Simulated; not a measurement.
# Br4AuTlBa2, a composed functional: a self-consistent calculation at fixed positions

Program: an electronic-structure code (development build), plane waves with its own PAW datasets. The cell is a crystal's, with a point defect. It was generated, and needn't be a real material.

## Input

Lengths are in Å, energies in eV and positions fractional. Keys for the starting density, mixing and convergence are left out.

```yaml
crystal:
  lattice:
    - [4.636205, 0.004298, -0.006473]
    - [0.004298, 4.639761, 0.045906]
    - [-0.016039, 0.11375, 11.837461]
  atoms:
    - { symbol: Br, position: [0.505787, 0.505682, 0.003733] }
    - { symbol: Au, position: [0.984563, 0.015211, 0.500513] }
    - { symbol: Br, position: [0.492655, 0.015675, 0.499437] }
    - { symbol: Br, position: [0.021278, 0.497794, 0.501647] }
    - { symbol: Tl, position: [0.991404, 0.994049, 0.990891] }
    - { symbol: Br, position: [0.998059, 0.99763, 0.698282] }
    - { symbol: Ba, position: [0.508192, 0.497467, 0.311702] }
    - { symbol: Ba, position: [0.498737, 0.479294, 0.691364] }
kpoints:
  mp_grid: { grid: [4, 4, 2], shift: [0.5, 0.0, 0.5] }
magnetization:
  spin_polarized: false
scf:
  occupations: { method: gaussian, width: 0.0514 }
  lower_state_search: "off"
hamiltonian:
  pseudopotentials: { kind: paw }
  xc:
    exchange: { pbe: { weight: 1.0, kappa: 0.697, mu: 0.2497 } }
    correlation: pbe
total_charge: 1
basis:
  ecutwfc: 420
```

## Result

- Free energy: -47829.2105 eV per cell, -5978.6513 eV per atom (its zero depends on the PAW datasets)
- Energy extrapolated to zero smearing: -47829.2061 eV per cell
- Valence electrons: 79
- k-points at the start of the run: 16
- Spin: not polarised

Electrons near each atom are the smooth valence density's integral over a sphere (radii in Å: Br 1.40, Au 1.40, Tl 1.40, Ba 1.40). The spheres may overlap, only waves up to 11 Å⁻¹ are summed, and the values aren't ionic charges.

| Atom | Electrons |
|---|---|
| Br 1 | 6.00 |
| Au 2 | 18.64 |
| Br 3 | 6.63 |
| Br 4 | 6.65 |
| Tl 5 | 11.11 |
| Br 6 | 6.34 |
| Ba 7 | 7.31 |
| Ba 8 | 7.34 |

Long-wave Fourier components of the smooth valence density, as its integral over the cell times exp(-iG·r), in electrons:

| h k l | d, Å | Re | Im |
|---|---|---|---|
| 0 0 1 | 11.836 | -21.4 | 6.96 |
| 0 0 2 | 5.918 | 29.3 | -2.36 |
| 0 1 0 | 4.639 | 13.0 | -2.28 |
| 1 0 0 | 4.636 | 12.9 | 1.63 |
| 0 1 1 | 4.348 | -6.93 | 7.64 |
| 1 0 -1 | 4.321 | -7.65 | -5.05 |
| 1 0 1 | 4.313 | -7.17 | 4.91 |
| 0 1 -1 | 4.291 | -7.92 | -2.15 |
| 0 0 3 | 3.945 | 3.21 | -1.31 |
| 0 1 2 | 3.686 | 21.0 | -2.11 |
| 1 0 -2 | 3.655 | 21.5 | 2.47 |
| 1 0 2 | 3.645 | 21.0 | -0.42 |
| 0 1 -2 | 3.617 | 21.4 | 0.41 |
| 1 1 0 | 3.282 | 28.2 | 1.55 |

This state isn't known to be the ground state.
